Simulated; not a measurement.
# LaSb, PBE: a self-consistent calculation at fixed positions

Program: an electronic-structure code (development build), plane waves with its own PAW datasets. The cell matches entry 1538267 of the Crystallography Open Database, at 0.996 times its volume per atom.

## Input

Lengths are in Å, energies in eV and positions fractional. Keys for the starting density, mixing and convergence are left out.

```yaml
crystal:
  lattice:
    - [0.0, 3.245827, 3.245827]
    - [3.245827, 0.0, 3.245827]
    - [3.245827, 3.245827, 0.0]
  atoms:
    - { symbol: La, position: [0.0, 0.0, 0.0] }
    - { symbol: Sb, position: [0.5, 0.5, 0.5] }
kpoints:
  mp_grid: { grid: [5, 5, 5], shift: [0.0, 0.0, 0.0] }
magnetization:
  spin_polarized: false
scf:
  occupations: { method: fermi_dirac }
  lower_state_search: "off"
hamiltonian:
  pseudopotentials: { kind: paw }
  xc: pbe
basis:
  ecutwfc: 420
```

## Result

- Free energy: -12737.1209 eV per cell, -6368.5604 eV per atom (its zero depends on the PAW datasets)
- Energy extrapolated to zero smearing: -12737.1121 eV per cell
- Valence electrons: 26
- k-points at the start of the run: 10
- Spin: not polarised

Electrons near each atom are the smooth valence density's integral over a sphere (radii in Å: La 1.40, Sb 1.40). The spheres may overlap, only waves up to 11 Å⁻¹ are summed, and the values aren't ionic charges.

| Atom | Electrons |
|---|---|
| La 1 | 8.17 |
| Sb 2 | 13.26 |

Long-wave Fourier components of the smooth valence density, as its integral over the cell times exp(-iG·r), in electrons:

| h k l | d, Å | Re | Im |
|---|---|---|---|
| 0 1 0 | 3.748 | -5.07 | 0.00 |
| 1 0 0 | 3.748 | -5.07 | 0.00 |
| 1 1 1 | 3.748 | -5.07 | 0.00 |
| 0 0 1 | 3.748 | -5.07 | 0.00 |
| 0 1 1 | 3.246 | 14.0 | 0.00 |
| 1 0 1 | 3.246 | 14.0 | 0.00 |
| 1 1 0 | 3.246 | 14.0 | 0.00 |
| 1 1 2 | 2.295 | 9.06 | 0.00 |
| 1 2 1 | 2.295 | 9.06 | 0.00 |
| 1 -1 0 | 2.295 | 9.06 | 0.00 |
| 2 1 1 | 2.295 | 9.06 | 0.00 |
| 0 1 -1 | 2.295 | 9.06 | 0.00 |
| 1 0 -1 | 2.295 | 9.06 | 0.00 |
| 0 1 2 | 1.957 | -4.28 | 0.00 |

This state isn't known to be the ground state.
